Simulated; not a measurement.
# Si2C10B4, PBE: a self-consistent calculation at fixed positions

Program: an electronic-structure code (development build), plane waves with its own PAW datasets. The cell is a known structure type with other elements put in, at an estimated volume. It was generated, and needn't be a real material.

## Input

Lengths are in Å, energies in eV and positions fractional. Keys for the starting density, mixing and convergence are left out.

```yaml
crystal:
  lattice:
    - [0.0, 5.146655, 0.0]
    - [5.146655, 0.0, 0.0]
    - [2.573328, 2.573328, -4.721262]
  atoms:
    - { symbol: Si, position: [0.25, 0.25, 0.5] }
    - { symbol: Si, position: [0.75, 0.75, 0.5] }
    - { symbol: C, position: [0.803, 0.303, 0.714] }
    - { symbol: C, position: [0.303, 0.483, 0.714] }
    - { symbol: C, position: [0.483, 0.983, 0.714] }
    - { symbol: C, position: [0.983, 0.803, 0.714] }
    - { symbol: C, position: [0.697, 0.517, 0.286] }
    - { symbol: C, position: [0.197, 0.697, 0.286] }
    - { symbol: C, position: [0.017, 0.197, 0.286] }
    - { symbol: C, position: [0.517, 0.017, 0.286] }
    - { symbol: C, position: [0.0, 0.0, 0.0] }
    - { symbol: C, position: [0.5, 0.5, 0.0] }
    - { symbol: B, position: [0.875, 0.375, 0.0] }
    - { symbol: B, position: [0.375, 0.125, 0.0] }
    - { symbol: B, position: [0.125, 0.625, 0.0] }
    - { symbol: B, position: [0.625, 0.875, 0.0] }
kpoints:
  mp_grid: { grid: [4, 4, 4], shift: [0.0, 0.0, 0.5] }
magnetization:
  spin_polarized: false
scf:
  occupations: { method: fermi_dirac, width: 0.0139 }
  lower_state_search: "off"
hamiltonian:
  pseudopotentials: { kind: paw }
  xc: pbe
basis:
  ecutwfc: 420
```

## Result

- Free energy: -4361.2400 eV per cell, -272.5775 eV per atom (its zero depends on the PAW datasets)
- Energy extrapolated to zero smearing: -4361.2366 eV per cell
- Valence electrons: 60
- k-points at the start of the run: 11
- Spin: not polarised

Electrons near each atom are the smooth valence density's integral over a sphere (radii in Å: Si 1.40, C 1.06, B 1.15). The spheres may overlap, only waves up to 11 Å⁻¹ are summed, and the values aren't ionic charges.

| Atom | Electrons |
|---|---|
| Si 1 | 3.92 |
| Si 2 | 3.92 |
| C 3 | 3.52 |
| C 4 | 3.52 |
| C 5 | 3.52 |
| C 6 | 3.52 |
| C 7 | 3.52 |
| C 8 | 3.52 |
| C 9 | 3.52 |
| C 10 | 3.52 |
| C 11 | 3.48 |
| C 12 | 3.48 |
| B 13 | 2.93 |
| B 14 | 2.93 |
| B 15 | 2.93 |
| B 16 | 2.93 |

Long-wave Fourier components of the smooth valence density, as its integral over the cell times exp(-iG·r), in electrons:

| h k l | d, Å | Re | Im |
|---|---|---|---|
| 0 0 1 | 4.721 | 4.24 | 0.00 |
| 1 -1 0 | 3.639 | -0.94 | 0.00 |
| 1 1 1 | 3.639 | -0.94 | 0.00 |
| 1 1 0 | 2.882 | 1.20 | 0.00 |
| 1 1 2 | 2.882 | 1.20 | 0.00 |
| 1 -1 1 | 2.882 | 1.20 | 0.00 |
| 1 -1 -1 | 2.882 | 1.20 | 0.00 |
| 0 2 1 | 2.573 | -1.70 | 0.00 |
| 2 0 1 | 2.573 | -1.70 | 0.00 |
| 0 0 2 | 2.361 | -4.49 | 0.00 |
| 0 2 0 | 2.260 | 3.71 | 0.00 |
| 0 2 2 | 2.260 | 3.71 | 0.00 |
| 2 0 0 | 2.260 | 3.71 | 0.00 |
| 2 0 2 | 2.260 | 3.71 | 0.00 |

This state isn't known to be the ground state.
